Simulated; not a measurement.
# Mn4Cu4Gd3, a composed functional: a self-consistent calculation at fixed positions

Program: an electronic-structure code (development build), plane waves with its own PAW datasets. The cell is a known structure type with other elements put in, at an estimated volume. It was generated, and needn't be a real material.

## Input

Lengths are in Å, energies in eV and positions fractional. Keys for the starting density, mixing and convergence are left out.

```yaml
crystal:
  lattice:
    - [0.0, 0.0, 4.104125]
    - [0.0, -6.37176, 0.0]
    - [6.759331, 3.18588, -2.052063]
  atoms:
    - { symbol: Mn, position: [0.5, 0.799, 0.0] }
    - { symbol: Mn, position: [0.5, 0.201, 0.0] }
    - { symbol: Cu, position: [0.327, 0.141, 0.654] }
    - { symbol: Cu, position: [0.673, 0.859, 0.346] }
    - { symbol: Cu, position: [0.327, 0.513, 0.654] }
    - { symbol: Cu, position: [0.673, 0.487, 0.346] }
    - { symbol: Gd, position: [0.0, 0.5, 0.0] }
    - { symbol: Gd, position: [0.129, 0.129, 0.258] }
    - { symbol: Gd, position: [0.871, 0.871, 0.742] }
    - { symbol: Mn, position: [0.215, 0.715, 0.43] }
    - { symbol: Mn, position: [0.785, 0.285, 0.57] }
kpoints:
  mp_grid: { grid: [5, 3, 3], shift: [0.5, 0.0, 0.0] }
magnetization:
  spin_polarized: false
scf:
  occupations: { method: fermi_dirac, width: 0.0858 }
  lower_state_search: "off"
hamiltonian:
  pseudopotentials: { kind: paw }
  xc:
    exchange: { pbe: { weight: 1.0, kappa: 1.145, mu: 0.1911 } }
    correlation: lyp
basis:
  ecutwfc: 420
```

## Result

- Free energy: -69891.6613 eV per cell, -6353.7874 eV per atom (its zero depends on the PAW datasets)
- Energy extrapolated to zero smearing: -69890.8493 eV per cell
- Valence electrons: 190
- k-points at the start of the run: 16
- Spin: not polarised

Electrons near each atom are the smooth valence density's integral over a sphere (radii in Å: Mn 1.40, Cu 1.40, Gd 1.40). The spheres may overlap, only waves up to 11 Å⁻¹ are summed, and the values aren't ionic charges.

| Atom | Electrons |
|---|---|
| Mn 1 | 14.57 |
| Mn 2 | 14.57 |
| Cu 3 | 18.88 |
| Cu 4 | 18.88 |
| Cu 5 | 18.88 |
| Cu 6 | 18.88 |
| Gd 7 | 16.02 |
| Gd 8 | 15.98 |
| Gd 9 | 15.98 |
| Mn 10 | 14.66 |
| Mn 11 | 14.66 |

Long-wave Fourier components of the smooth valence density, as its integral over the cell times exp(-iG·r), in electrons:

| h k l | d, Å | Re | Im |
|---|---|---|---|
| 0 0 1 | 6.759 | -23.7 | 0.00 |
| 0 1 0 | 5.764 | -4.72 | 0.00 |
| 0 1 -1 | 5.764 | -4.72 | 0.00 |
| 1 0 0 | 3.927 | -18.3 | 0.00 |
| 1 0 -1 | 3.927 | -18.3 | 0.00 |
| 0 1 1 | 3.679 | 14.9 | 0.00 |
| 0 1 -2 | 3.679 | 14.9 | 0.00 |
| 1 1 -1 | 3.450 | 6.44 | 0.00 |
| 1 -1 0 | 3.450 | 6.44 | 0.00 |
| 0 0 2 | 3.380 | 3.29 | 0.00 |
| 0 2 -1 | 3.186 | -4.25 | 0.00 |
| 1 1 0 | 3.073 | -12.2 | 0.00 |
| 1 1 -2 | 3.073 | -12.2 | 0.00 |
| 1 -1 1 | 3.073 | -12.2 | 0.00 |

This state isn't known to be the ground state.
